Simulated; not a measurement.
# P2ZrH2O6, r2SCAN: a self-consistent calculation at fixed positions

Program: an electronic-structure code (development build), plane waves with its own PAW datasets. The cell is disordered. It was generated, and needn't be a real material.

## Input

Lengths are in Å, energies in eV and positions fractional. Keys for the starting density, mixing and convergence are left out.

```yaml
crystal:
  lattice:
    - [5.858977, 0.169295, 0.847409]
    - [-0.850807, 4.490493, -0.410739]
    - [0.97124, 0.921016, 5.772682]
  atoms:
    - { symbol: P, position: [0.621498, 0.092038, 0.861845] }
    - { symbol: P, position: [0.295846, 0.842249, 0.274843] }
    - { symbol: Zr, position: [0.718254, 0.632452, 0.479711] }
    - { symbol: H, position: [0.349096, 0.340638, 0.362731] }
    - { symbol: H, position: [0.31773, 0.334267, 0.795816] }
    - { symbol: O, position: [0.146335, 0.472682, 0.058727] }
    - { symbol: O, position: [0.690284, 0.141085, 0.215652] }
    - { symbol: O, position: [0.0396, 0.205608, 0.378482] }
    - { symbol: O, position: [0.634646, 0.57074, 0.017985] }
    - { symbol: O, position: [0.38498, 0.050111, 0.601285] }
    - { symbol: O, position: [0.068368, 0.796044, 0.839853] }
kpoints:
  mp_grid: { grid: [3, 4, 3], shift: [0.0, 0.0, 0.5] }
magnetization:
  spin_polarized: false
scf:
  occupations: { method: fermi_dirac }
  lower_state_search: "off"
hamiltonian:
  pseudopotentials: { kind: paw }
  xc: r2scan
basis:
  ecutwfc: 500
```

## Result

- Free energy: -9131.0390 eV per cell, -830.0945 eV per atom (its zero depends on the PAW datasets)
- Energy extrapolated to zero smearing: -9130.9365 eV per cell
- Valence electrons: 60
- k-points at the start of the run: 19
- Spin: not polarised

Electrons near each atom are the smooth valence density's integral over a sphere (radii in Å: P 1.39, Zr 1.40, H 0.66, O 0.95). The spheres may overlap, only waves up to 11 Å⁻¹ are summed, and the values aren't ionic charges.

| Atom | Electrons |
|---|---|
| P 1 | 3.83 |
| P 2 | 3.78 |
| Zr 3 | 9.34 |
| H 4 | 0.41 |
| H 5 | 0.40 |
| O 6 | 5.22 |
| O 7 | 5.36 |
| O 8 | 5.32 |
| O 9 | 5.30 |
| O 10 | 5.34 |
| O 11 | 5.17 |

Long-wave Fourier components of the smooth valence density, as the integral over the cell of the density times exp(-iG·r), in electrons:

| h k l | d, Å | Re | Im |
|---|---|---|---|
| 0 0 1 | 5.618 | -1.15 | -5.69 |
| 1 0 0 | 5.538 | -2.16 | 4.17 |
| 1 0 1 | 4.770 | 5.17 | -3.57 |
| 0 1 0 | 4.504 | -0.72 | 1.13 |
| 1 -1 0 | 3.868 | -0.40 | -4.71 |
| 0 1 1 | 3.683 | -12.7 | 4.58 |
| 1 0 -1 | 3.437 | -2.49 | -0.76 |
| 1 -1 1 | 3.422 | 5.03 | 4.61 |
| 0 1 -1 | 3.367 | 0.20 | -0.92 |
| 1 1 0 | 3.211 | -4.14 | -3.85 |
| 1 1 1 | 3.146 | 2.86 | 9.18 |
| 1 -1 -1 | 2.993 | -14.5 | 2.54 |
| 1 0 2 | 2.903 | -3.28 | 11.9 |
| 2 0 1 | 2.870 | -2.95 | -5.94 |

This state isn't known to be the ground state.
